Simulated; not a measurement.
# W4Zr2, PBEsol: a self-consistent calculation at fixed positions

Program: an electronic-structure code (development build), plane waves with its own PAW datasets. The cell is strained, with displaced atoms. It was generated, and needn't be a real material.

## Input

Lengths are in Å, energies in eV and positions fractional. Keys for the starting density, mixing and convergence are left out.

```yaml
crystal:
  lattice:
    - [-0.011129, 3.790362, 3.800392]
    - [3.801772, -0.001111, 3.790374]
    - [3.797604, 3.776177, 0.003056]
  atoms:
    - { symbol: W, position: [0.613913, 0.622739, 0.630169], spin: 1, spin_axis: [0.55907, 0.3292, 0.76096] }
    - { symbol: W, position: [0.117444, 0.622628, 0.621893], spin: 1, spin_axis: [-0.01407, 0.43911, -0.89832] }
    - { symbol: W, position: [0.654032, 0.623316, 0.125627], spin: 1, spin_axis: [0.39794, -0.65543, 0.64191] }
    - { symbol: W, position: [0.618366, 0.140361, 0.623363], spin: 1, spin_axis: [0.98553, -0.1117, -0.1275] }
    - { symbol: Zr, position: [0.005877, 0.004279, 0.998895] }
    - { symbol: Zr, position: [0.246097, 0.251194, 0.237629] }
kpoints:
  mp_grid: { grid: [4, 4, 4], shift: [0.5, 0.5, 0.0] }
magnetization:
  noncollinear: true
  spin_orbit: false
scf:
  occupations: { method: fermi_dirac }
hamiltonian:
  pseudopotentials: { kind: paw }
  xc: pbesol
basis:
  ecutwfc: 420
```

## Result

- Free energy: -49284.0018 eV per cell, -8214.0003 eV per atom (its zero depends on the PAW datasets)
- Energy extrapolated to zero smearing: -49283.9474 eV per cell
- Valence electrons: 80
- k-points at the start of the run: 64
- Spin: spinor wavefunctions, with every site's spin moment under 0.01 μB

Electrons near each atom are the smooth valence density's integral over a sphere (radii in Å: W 1.40, Zr 1.40). The spheres may overlap, only waves up to 11 Å⁻¹ are summed, and the values aren't ionic charges.

| Atom | Electrons |
|---|---|
| W 1 | 12.72 |
| W 2 | 12.71 |
| W 3 | 12.73 |
| W 4 | 12.72 |
| Zr 5 | 10.02 |
| Zr 6 | 10.04 |

Long-wave Fourier components of the smooth valence density, as its integral over the cell times exp(-iG·r), in electrons:

| h k l | d, Å | Re | Im |
|---|---|---|---|
| 1 0 0 | 4.395 | -4.85 | 6.45 |
| 0 1 0 | 4.379 | -7.11 | 4.84 |
| 1 1 1 | 4.378 | -8.07 | -5.03 |
| 0 0 1 | 4.373 | -5.37 | 6.09 |
| 0 1 1 | 3.805 | 0.91 | -0.71 |
| 1 1 0 | 3.794 | -0.90 | -0.47 |
| 1 0 1 | 3.784 | 1.97 | -1.15 |
| 1 0 -1 | 2.689 | 10.3 | 1.27 |
| 1 -1 0 | 2.688 | 10.2 | -1.89 |
| 1 2 1 | 2.684 | 10.2 | 0.07 |
| 2 1 1 | 2.684 | 9.87 | -3.73 |
| 1 1 2 | 2.678 | 10.2 | 2.02 |
| 0 1 -1 | 2.675 | 10.2 | 0.27 |
| 1 -1 -1 | 2.297 | 11.6 | 10.5 |

This state isn't known to be the ground state.
